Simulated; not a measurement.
# C2Cl6F6Si2, PBE: a self-consistent calculation at fixed positions

Program: an electronic-structure code (development build), plane waves with its own PAW datasets. The cell is disordered. It was generated, and needn't be a real material.

## Input

Lengths are in Å, energies in eV and positions fractional. Keys for the starting density, mixing and convergence are left out.

```yaml
crystal:
  lattice:
    - [9.126279, -1.059605, 0.120421]
    - [0.062071, 6.71502, 0.525828]
    - [0.427183, 0.466075, 6.310452]
  atoms:
    - { symbol: C, position: [0.928243, 0.512784, 0.436017] }
    - { symbol: C, position: [0.434158, 0.077635, 0.23297] }
    - { symbol: Cl, position: [0.145633, 0.44672, 0.771659] }
    - { symbol: Cl, position: [0.187988, 0.320404, 0.300626] }
    - { symbol: Cl, position: [0.067322, 0.886463, 0.574059] }
    - { symbol: Cl, position: [0.126047, 0.775935, 0.086698] }
    - { symbol: F, position: [0.524375, 0.264734, 0.852138] }
    - { symbol: F, position: [0.40419, 0.531799, 0.987061] }
    - { symbol: Cl, position: [0.752376, 0.350457, 0.110183] }
    - { symbol: Cl, position: [0.486252, 0.742278, 0.570778] }
    - { symbol: Si, position: [0.649628, 0.807008, 0.072206] }
    - { symbol: Si, position: [0.758913, 0.093564, 0.592624] }
    - { symbol: F, position: [0.327826, 0.048784, 0.72595] }
    - { symbol: F, position: [0.960231, 0.08494, 0.924292] }
    - { symbol: F, position: [0.747191, 0.612545, 0.72057] }
    - { symbol: F, position: [0.458059, 0.341818, 0.488625] }
kpoints:
  mp_grid: { grid: [2, 3, 3], shift: [0.5, 0.5, 0.5] }
magnetization:
  spin_polarized: false
scf:
  occupations: { method: fermi_dirac }
  lower_state_search: "off"
hamiltonian:
  pseudopotentials: { kind: paw }
  xc: pbe
basis:
  ecutwfc: 420
```

## Result

- Free energy: -13064.9831 eV per cell, -816.5614 eV per atom (its zero depends on the PAW datasets)
- Energy extrapolated to zero smearing: -13064.5920 eV per cell
- Valence electrons: 100
- k-points at the start of the run: 9
- Spin: not polarised

Electrons near each atom are the smooth valence density's integral over a sphere (radii in Å: C 1.06, Cl 1.28, F 0.96, Si 1.40). The spheres may overlap, only waves up to 11 Å⁻¹ are summed, and the values aren't ionic charges.

| Atom | Electrons |
|---|---|
| C 1 | 2.72 |
| C 2 | 2.67 |
| Cl 3 | 5.78 |
| Cl 4 | 5.79 |
| Cl 5 | 5.84 |
| Cl 6 | 5.81 |
| F 7 | 6.40 |
| F 8 | 6.43 |
| Cl 9 | 5.90 |
| Cl 10 | 5.84 |
| Si 11 | 2.17 |
| Si 12 | 2.19 |
| F 13 | 6.39 |
| F 14 | 6.46 |
| F 15 | 6.48 |
| F 16 | 6.40 |

Long-wave Fourier components of the smooth valence density, as its integral over the cell times exp(-iG·r), in electrons:

| h k l | d, Å | Re | Im |
|---|---|---|---|
| 1 0 0 | 9.102 | -7.01 | -8.75 |
| 0 1 0 | 6.612 | -7.69 | -8.77 |
| 0 0 1 | 6.244 | 3.17 | 16.1 |
| 1 -1 0 | 5.675 | 8.60 | -10.9 |
| 1 0 1 | 5.377 | 1.73 | -1.37 |
| 1 1 0 | 5.074 | 5.31 | 3.07 |
| 0 1 1 | 4.954 | -3.75 | -1.13 |
| 1 0 -1 | 4.948 | 3.88 | 6.28 |
| 2 0 0 | 4.551 | 9.16 | 1.68 |
| 1 -1 -1 | 4.383 | -7.12 | -1.65 |
| 1 1 1 | 4.319 | 16.6 | 2.23 |
| 0 1 -1 | 4.215 | 1.62 | -6.45 |
| 1 -1 1 | 4.038 | 3.14 | 11.9 |
| 2 -1 0 | 3.973 | -0.25 | 3.91 |

This state isn't known to be the ground state.
